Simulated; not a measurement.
# Br6C2H2, PBE: a self-consistent calculation at fixed positions

Program: an electronic-structure code (development build), plane waves with its own PAW datasets. The cell is strained, with displaced atoms. It was generated, and needn't be a real material.

## Input

Lengths are in Å, energies in eV and positions fractional. Keys for the starting density, mixing and convergence are left out.

```yaml
crystal:
  lattice:
    - [3.128597, 5.416543, 0.183635]
    - [-3.193056, 5.453759, 0.190867]
    - [-0.008332, 0.249119, 7.242802]
  atoms:
    - { symbol: Br, position: [0.685732, 0.941386, 0.006903] }
    - { symbol: Br, position: [0.045779, 0.645461, 0.499335] }
    - { symbol: Br, position: [0.362295, 0.684543, 0.000849] }
    - { symbol: Br, position: [0.302142, 0.05753, 0.496181] }
    - { symbol: Br, position: [0.931358, 0.362864, 0.999167] }
    - { symbol: Br, position: [0.639097, 0.315185, 0.50073] }
    - { symbol: C, position: [0.656253, 0.671167, 0.090649] }
    - { symbol: C, position: [0.333224, 0.330366, 0.582372] }
    - { symbol: H, position: [0.664902, 0.676231, 0.239395] }
    - { symbol: H, position: [0.327983, 0.33422, 0.716609] }
kpoints:
  mp_grid: { grid: [4, 4, 3], shift: [0.5, 0.5, 0.0] }
magnetization:
  spin_polarized: false
scf:
  occupations: { method: fermi_dirac }
  lower_state_search: "off"
hamiltonian:
  pseudopotentials: { kind: paw }
  xc: pbe
basis:
  ecutwfc: 420
```

## Result

- Free energy: -17231.5712 eV per cell, -1723.1571 eV per atom (its zero depends on the PAW datasets)
- Energy extrapolated to zero smearing: -17231.5712 eV per cell
- Valence electrons: 52
- k-points at the start of the run: 24
- Spin: not polarised

Electrons near each atom are the smooth valence density's integral over a sphere (radii in Å: Br 1.40, C 1.06, H 0.66). The spheres may overlap, only waves up to 11 Å⁻¹ are summed, and the values aren't ionic charges.

| Atom | Electrons |
|---|---|
| Br 1 | 6.25 |
| Br 2 | 6.10 |
| Br 3 | 6.16 |
| Br 4 | 6.12 |
| Br 5 | 6.14 |
| Br 6 | 6.17 |
| C 7 | 4.08 |
| C 8 | 4.11 |
| H 9 | 0.87 |
| H 10 | 1.04 |

Long-wave Fourier components of the smooth valence density, as its integral over the cell times exp(-iG·r), in electrons:

| h k l | d, Å | Re | Im |
|---|---|---|---|
| 0 0 1 | 7.230 | -0.21 | -0.58 |
| 0 1 0 | 5.490 | -4.98 | 0.24 |
| 1 0 0 | 5.434 | -4.97 | 0.47 |
| 1 1 0 | 5.425 | -4.37 | -0.56 |
| 1 1 1 | 4.490 | -3.47 | -9.00 |
| 0 1 1 | 4.451 | 3.96 | 8.95 |
| 1 0 1 | 4.415 | 3.21 | 9.55 |
| 0 1 -1 | 4.298 | -4.05 | 9.27 |
| 1 0 -1 | 4.277 | -4.39 | 8.75 |
| 1 1 -1 | 4.203 | 3.97 | -8.98 |
| 0 0 2 | 3.615 | 23.1 | -5.46 |
| 1 -1 0 | 3.161 | -2.17 | -0.28 |
| 1 2 0 | 3.155 | -3.62 | -0.22 |
| 2 1 0 | 3.124 | -1.80 | 0.20 |

This state isn't known to be the ground state.
